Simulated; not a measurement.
# Cl4Bi2Ag2S2Ru, r2SCAN: a self-consistent calculation at fixed positions

Program: an electronic-structure code (development build), plane waves with its own PAW datasets. The cell is a crystal's, with a point defect. It was generated, and needn't be a real material.

## Input

Lengths are in Å, energies in eV and positions fractional. Keys for the starting density, mixing and convergence are left out.

```yaml
crystal:
  lattice:
    - [4.017839, 0.015512, 0.128748]
    - [1.982138, -6.780665, 0.165575]
    - [-0.286092, 0.13025, -9.012818]
  atoms:
    - { symbol: Cl, position: [0.349254, 0.320419, 0.446979] }
    - { symbol: Cl, position: [0.672365, 0.673625, 0.926898] }
    - { symbol: Cl, position: [0.660587, 0.696797, 0.566446] }
    - { symbol: Cl, position: [0.37091, 0.313206, 0.065113] }
    - { symbol: Bi, position: [0.338869, 0.395808, 0.747244] }
    - { symbol: Bi, position: [0.714413, 0.581296, 0.24721] }
    - { symbol: Ag, position: [0.000203, 0.987033, 0.495085] }
    - { symbol: Ag, position: [0.967067, 0.020739, 0.996396] }
    - { symbol: S, position: [0.94285, 0.153825, 0.743376] }
    - { symbol: S, position: [0.100106, 0.845025, 0.246414] }
    - { symbol: Ru, position: [0.484058, 0.090687, 0.269318] }
kpoints:
  mp_grid: { grid: [5, 3, 2], shift: [0.0, 0.0, 0.0] }
magnetization:
  spin_polarized: false
scf:
  occupations: { method: cold, width: 0.0193 }
  lower_state_search: "off"
hamiltonian:
  pseudopotentials: { kind: paw }
  xc: r2scan
total_charge: 1
basis:
  ecutwfc: 500
```

## Result

- Free energy: -52078.7472 eV per cell, -4734.4316 eV per atom (its zero depends on the PAW datasets)
- Energy extrapolated to zero smearing: -52078.7470 eV per cell
- Valence electrons: 123
- k-points at the start of the run: 16
- Spin: not polarised

Electrons near each atom are the smooth valence density's integral over a sphere (radii in Å: Cl 1.28, Bi 1.40, Ag 1.40, S 1.32, Ru 1.40). The spheres may overlap, only waves up to 11 Å⁻¹ are summed, and the values aren't ionic charges.

| Atom | Electrons |
|---|---|
| Cl 1 | 6.35 |
| Cl 2 | 6.14 |
| Cl 3 | 6.14 |
| Cl 4 | 6.24 |
| Bi 5 | 12.55 |
| Bi 6 | 12.50 |
| Ag 7 | 18.01 |
| Ag 8 | 17.91 |
| S 9 | 5.39 |
| S 10 | 5.40 |
| Ru 11 | 15.03 |

Long-wave Fourier components of the smooth valence density, as its integral over the cell times exp(-iG·r), in electrons:

| h k l | d, Å | Re | Im |
|---|---|---|---|
| 0 0 1 | 8.996 | -2.21 | -14.1 |
| 0 1 0 | 6.786 | 21.2 | -9.89 |
| 0 1 -1 | 5.497 | -7.18 | 8.24 |
| 0 1 1 | 5.342 | 3.27 | -13.1 |
| 0 0 2 | 4.498 | 3.52 | 3.16 |
| 1 0 0 | 3.857 | 6.13 | 3.26 |
| 1 1 0 | 3.837 | 12.0 | 7.68 |
| 0 1 -2 | 3.802 | 25.5 | 2.07 |
| 0 1 2 | 3.699 | 26.8 | 9.35 |
| 1 1 -1 | 3.622 | 5.93 | -11.2 |
| 1 0 -1 | 3.615 | -5.83 | -4.88 |
| 1 0 1 | 3.479 | 7.67 | 12.1 |
| 1 1 1 | 3.444 | -2.29 | 8.98 |
| 0 2 0 | 3.393 | 24.7 | -9.99 |

This state isn't known to be the ground state.
